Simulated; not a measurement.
# Ir3K2, PBE with spin-orbit coupling: a self-consistent calculation at fixed positions

Program: an electronic-structure code (development build), plane waves with its own PAW datasets. The cell is a known structure type with other elements put in, at an estimated volume. It was generated, and needn't be a real material.

## Input

Lengths are in Å, energies in eV and positions fractional. Keys for the starting density, mixing and convergence are left out.

```yaml
crystal:
  lattice:
    - [0.0, 5.400473, 0.0]
    - [4.747593, 0.0, 0.0]
    - [2.373797, 2.700236, -4.871274]
  atoms:
    - { symbol: Ir, position: [0.0, 0.0, 0.0], spin: 1, spin_axis: [0.39208, 0.446, -0.80459] }
    - { symbol: Ir, position: [0.2536, 0.5, 0.0], spin: 1, spin_axis: [0.39208, 0.446, -0.80459] }
    - { symbol: Ir, position: [0.7464, 0.5, 0.0], spin: 1, spin_axis: [0.39208, 0.446, -0.80459] }
    - { symbol: K, position: [0.697, 0.197, 0.606] }
    - { symbol: K, position: [0.303, 0.803, 0.394] }
kpoints:
  mp_grid: { grid: [4, 4, 4], shift: [0.0, 0.0, 0.0] }
magnetization:
  noncollinear: true
  spin_orbit: true
scf:
  occupations: { method: fermi_dirac }
hamiltonian:
  pseudopotentials: { kind: paw_fr }
  xc: pbe
basis:
  ecutwfc: 420
```

## Result

- Free energy: -38973.7035 eV per cell, -7794.7407 eV per atom (its zero depends on the PAW datasets)
- Energy extrapolated to zero smearing: -38973.5860 eV per cell
- Valence electrons: 69
- k-points at the start of the run: 36
- Spin: spinor wavefunctions, with every site's spin moment under 0.01 μB

Electrons near each atom are the smooth valence density's integral over a sphere (radii in Å: Ir 1.40, K 1.40). The spheres may overlap, only waves up to 11 Å⁻¹ are summed, and the values aren't ionic charges.

| Atom | Electrons |
|---|---|
| Ir 1 | 15.67 |
| Ir 2 | 15.73 |
| Ir 3 | 15.73 |
| K 4 | 7.92 |
| K 5 | 7.92 |

Long-wave Fourier components of the smooth valence density, as its integral over the cell times exp(-iG·r), in electrons:

| h k l | d, Å | Re | Im |
|---|---|---|---|
| 0 0 1 | 4.871 | 30.2 | 0.00 |
| 1 0 0 | 4.723 | 8.44 | 0.00 |
| 1 0 1 | 4.723 | 8.44 | 0.00 |
| 0 1 1 | 4.268 | -8.60 | 0.00 |
| 0 1 0 | 4.268 | -8.60 | 0.00 |
| 1 1 1 | 3.566 | 0.43 | 0.00 |
| 1 -1 0 | 3.566 | 0.43 | 0.00 |
| 1 -1 -1 | 2.877 | 17.5 | 0.00 |
| 1 1 2 | 2.877 | 17.5 | 0.00 |
| 1 1 0 | 2.877 | 17.5 | 0.00 |
| 1 -1 1 | 2.877 | 17.5 | 0.00 |
| 1 0 -1 | 2.783 | 16.5 | 0.00 |
| 1 0 2 | 2.783 | 16.5 | 0.00 |
| 2 0 1 | 2.700 | 0.17 | 0.00 |

This state isn't known to be the ground state.
